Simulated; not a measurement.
# Mn2F6Tl2, r2SCAN +U: a self-consistent calculation at fixed positions

Program: an electronic-structure code (development build), plane waves with its own PAW datasets. The cell is a known structure type with other elements put in, at an estimated volume. It was generated, and needn't be a real material.

## Input

Lengths are in Å, energies in eV and positions fractional. Keys for the starting density, mixing and convergence are left out.

```yaml
crystal:
  lattice:
    - [0.0, 4.36840659, 4.36840659]
    - [4.36840659, 0.0, 4.36840659]
    - [4.36840659, 4.36840659, 0.0]
  atoms:
    - { symbol: Mn, position: [0.0, 0.0, 0.0], spin: 5.0 }
    - { symbol: Mn, position: [0.5, 0.5, 0.5], spin: -5.0 }
    - { symbol: F, position: [0.75, 0.25, 0.25] }
    - { symbol: F, position: [0.25, 0.75, 0.75] }
    - { symbol: F, position: [0.25, 0.75, 0.25] }
    - { symbol: F, position: [0.75, 0.25, 0.75] }
    - { symbol: F, position: [0.25, 0.25, 0.75] }
    - { symbol: F, position: [0.75, 0.75, 0.25] }
    - { symbol: Tl, position: [0.25, 0.25, 0.25] }
    - { symbol: Tl, position: [0.75, 0.75, 0.75] }
kpoints:
  mp_grid: { grid: [4, 4, 4], shift: [0.0, 0.0, 0.0] }
magnetization:
  spin_polarized: true
scf:
  occupations: { method: gaussian, width: 0.0778 }
hamiltonian:
  pseudopotentials: { kind: paw }
  xc: r2scan
  hubbard:
    projectors: all-electron-ortho-atomic
    sites: [{ species: Mn, l: d, u_eff: 3.43 }]
basis:
  ecutwfc: 500
```

## Result

- Free energy: -35590.7387 eV per cell, -3559.0739 eV per atom (its zero depends on the PAW datasets)
- Energy extrapolated to zero smearing: -35590.7387 eV per cell
- Valence electrons: 98
- k-points at the start of the run: 8
- Spin: collinear
- Total spin moment of the cell: about 0.0 μB

Electrons near each atom are the smooth valence density's integral over a sphere (radii in Å: Mn 1.40, F 0.96, Tl 1.40). The spheres may overlap, only waves up to 11 Å⁻¹ are summed, and the values aren't ionic charges. The spin moments are the program's own, from other spheres that don't overlap.

| Atom | Electrons | Spin moment, μB |
|---|---|---|
| Mn 1 | 13.83 | 4.35 |
| Mn 2 | 13.83 | -4.35 |
| F 3 | 6.72 | 0.00 |
| F 4 | 6.72 | 0.00 |
| F 5 | 6.72 | 0.00 |
| F 6 | 6.72 | 0.00 |
| F 7 | 6.72 | 0.00 |
| F 8 | 6.72 | 0.00 |
| Tl 9 | 11.09 | 0.00 |
| Tl 10 | 11.09 | 0.00 |

Long-wave Fourier components of the smooth valence density, as its integral over the cell times exp(-iG·r), in electrons:

| h k l | d, Å | Re | Im |
|---|---|---|---|
| 0 1 1 | 4.368 | 18.3 | 0.00 |
| 1 0 1 | 4.368 | 18.3 | 0.00 |
| 1 1 0 | 4.368 | 18.3 | 0.00 |
| 0 1 -1 | 3.089 | 23.9 | 0.00 |
| 1 0 -1 | 3.089 | 23.9 | 0.00 |
| 1 1 2 | 3.089 | 23.9 | 0.00 |
| 1 2 1 | 3.089 | 23.9 | 0.00 |
| 1 -1 0 | 3.089 | 23.9 | 0.00 |
| 2 1 1 | 3.089 | 23.9 | 0.00 |
| 0 0 2 | 2.522 | -22.6 | 0.00 |
| 0 2 0 | 2.522 | -22.6 | 0.00 |
| 2 0 0 | 2.522 | -22.6 | 0.00 |
| 2 2 2 | 2.522 | -22.6 | 0.00 |
| 0 2 2 | 2.184 | 52.0 | 0.00 |

This state isn't known to be the ground state.
